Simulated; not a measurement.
# Ni8Pr4, PBE: a self-consistent calculation at fixed positions

Program: an electronic-structure code (development build), plane waves with its own PAW datasets. The cell matches entry 1539230 of the Crystallography Open Database, at 0.971 times its volume per atom.

## Input

Lengths are in Å, energies in eV and positions fractional. Keys for the starting density, mixing and convergence are left out.

```yaml
crystal:
  lattice:
    - [3.56810569, 3.56810569, 7.13621139]
    - [-3.56810569, 3.56810569, 0.0]
    - [3.56810569, 3.56810569, 0.0]
  atoms:
    - { symbol: Ni, position: [0.125, 0.5, 0.625] }
    - { symbol: Ni, position: [0.625, 0.0, 0.625] }
    - { symbol: Ni, position: [0.375, 0.75, 0.625] }
    - { symbol: Ni, position: [0.875, 0.25, 0.625] }
    - { symbol: Ni, position: [0.125, 0.5, 0.125] }
    - { symbol: Ni, position: [0.625, 0.0, 0.125] }
    - { symbol: Ni, position: [0.375, 0.25, 0.625] }
    - { symbol: Ni, position: [0.875, 0.75, 0.625] }
    - { symbol: Pr, position: [0.0, 0.0, 0.0] }
    - { symbol: Pr, position: [0.5, 0.5, 0.0] }
    - { symbol: Pr, position: [0.25, 0.0, 0.25] }
    - { symbol: Pr, position: [0.75, 0.5, 0.25] }
kpoints:
  mp_grid: { grid: [3, 4, 5], shift: [0.0, 0.0, 0.5] }
magnetization:
  spin_polarized: true
scf:
  occupations: { method: fermi_dirac }
hamiltonian:
  pseudopotentials: { kind: paw }
  xc: pbe
basis:
  ecutwfc: 420
```

## Result

- Free energy: -74460.6793 eV per cell, -6205.0566 eV per atom (its zero depends on the PAW datasets)
- Energy extrapolated to zero smearing: -74460.2233 eV per cell
- Valence electrons: 196
- k-points at the start of the run: 24
- Spin: collinear
- Total spin moment of the cell: about 8.2 μB

Electrons near each atom are the smooth valence density's integral over a sphere (radii in Å: Ni 1.38, Pr 1.40). The spheres may overlap, only waves up to 11 Å⁻¹ are summed, and the values aren't ionic charges. The spin moments are the program's own, from other spheres that don't overlap.

| Atom | Electrons | Spin moment, μB |
|---|---|---|
| Ni 1 | 17.87 | -0.08 |
| Ni 2 | 17.87 | -0.08 |
| Ni 3 | 17.87 | -0.08 |
| Ni 4 | 17.87 | -0.08 |
| Ni 5 | 17.86 | -0.09 |
| Ni 6 | 17.86 | -0.09 |
| Ni 7 | 17.87 | -0.08 |
| Ni 8 | 17.87 | -0.08 |
| Pr 9 | 10.70 | 1.98 |
| Pr 10 | 10.70 | 1.98 |
| Pr 11 | 10.70 | 1.98 |
| Pr 12 | 10.70 | 1.98 |

Long-wave Fourier components of the smooth valence density, as its integral over the cell times exp(-iG·r), in electrons:

| h k l | d, Å | Re | Im |
|---|---|---|---|
| 0 0 1 | 4.120 | -27.4 | 27.4 |
| 1 1 0 | 4.120 | -27.4 | 27.4 |
| 1 -1 0 | 4.120 | -27.4 | 27.4 |
| 2 0 1 | 4.120 | -27.4 | -27.4 |
| 3 -1 1 | 2.523 | 16.7 | 0.00 |
| 1 1 -1 | 2.523 | 16.7 | 0.00 |
| 1 -1 -1 | 2.523 | 16.7 | 0.00 |
| 3 1 1 | 2.523 | 16.7 | 0.00 |
| 0 2 0 | 2.523 | 16.7 | 0.00 |
| 2 0 2 | 2.523 | 16.7 | 0.00 |
| 2 0 -1 | 2.152 | 37.2 | -37.2 |
| 4 0 1 | 2.152 | 37.2 | -37.2 |
| 3 1 0 | 2.152 | 37.2 | 37.2 |
| 3 -1 0 | 2.152 | 37.2 | 37.2 |

This state isn't known to be the ground state. An open f shell has many self-consistent states, and a run often ends in a higher one.
